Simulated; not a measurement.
# ZrPb2Rb, PBE: a self-consistent calculation at fixed positions

Program: an electronic-structure code (development build), plane waves with its own PAW datasets. The cell is a known structure type with other elements put in, then strained and with its atoms displaced. It was generated, and needn't be a real material.

## Input

Lengths are in Å, energies in eV and positions fractional. Keys for the starting density, mixing and convergence are left out.

```yaml
crystal:
  lattice:
    - [2.155052, 3.742389, -0.02745]
    - [-2.229706, 3.785491, -0.022653]
    - [0.016284, -2.561149, 7.84521]
  atoms:
    - { symbol: Zr, position: [0.514113, 0.510755, 0.517256] }
    - { symbol: Pb, position: [0.253463, 0.210579, 0.721708] }
    - { symbol: Pb, position: [0.783536, 0.753695, 0.2906] }
    - { symbol: Rb, position: [0.966235, 0.072175, 0.985891] }
kpoints:
  mp_grid: { grid: [5, 5, 3], shift: [0.5, 0.5, 0.5] }
magnetization:
  spin_polarized: false
scf:
  occupations: { method: fermi_dirac, width: 0.0386 }
  lower_state_search: "off"
hamiltonian:
  pseudopotentials: { kind: paw }
  xc: pbe
basis:
  ecutwfc: 420
```

## Result

- Free energy: -31262.5895 eV per cell, -7815.6474 eV per atom (its zero depends on the PAW datasets)
- Energy extrapolated to zero smearing: -31262.5795 eV per cell
- Valence electrons: 49
- k-points at the start of the run: 38
- Spin: not polarised

Electrons near each atom are the smooth valence density's integral over a sphere (radii in Å: Zr 1.40, Pb 1.40, Rb 1.40). The spheres may overlap, only waves up to 11 Å⁻¹ are summed, and the values aren't ionic charges.

| Atom | Electrons |
|---|---|
| Zr 1 | 9.93 |
| Pb 2 | 12.21 |
| Pb 3 | 12.10 |
| Rb 4 | 7.55 |

Long-wave Fourier components of the smooth valence density, as its integral over the cell times exp(-iG·r), in electrons:

| h k l | d, Å | Re | Im |
|---|---|---|---|
| 0 0 1 | 7.828 | -8.23 | 2.07 |
| 0 0 2 | 3.914 | -4.45 | 0.65 |
| 0 1 0 | 3.769 | -0.09 | -1.55 |
| 1 1 -1 | 3.724 | -2.57 | -1.33 |
| 1 0 0 | 3.704 | -0.40 | 1.52 |
| 0 1 -1 | 3.639 | -6.05 | -5.04 |
| 1 0 -1 | 3.587 | -5.39 | 2.13 |
| 1 1 0 | 3.570 | -5.32 | -2.24 |
| 0 1 1 | 3.196 | 25.2 | -1.60 |
| 1 1 -2 | 3.188 | 25.8 | -0.28 |
| 1 0 1 | 3.152 | 25.0 | -2.21 |
| 0 1 -2 | 2.971 | 1.86 | -2.43 |
| 1 0 -2 | 2.946 | 3.25 | -0.78 |
| 1 1 1 | 2.918 | 4.76 | 0.61 |

This state isn't known to be the ground state.
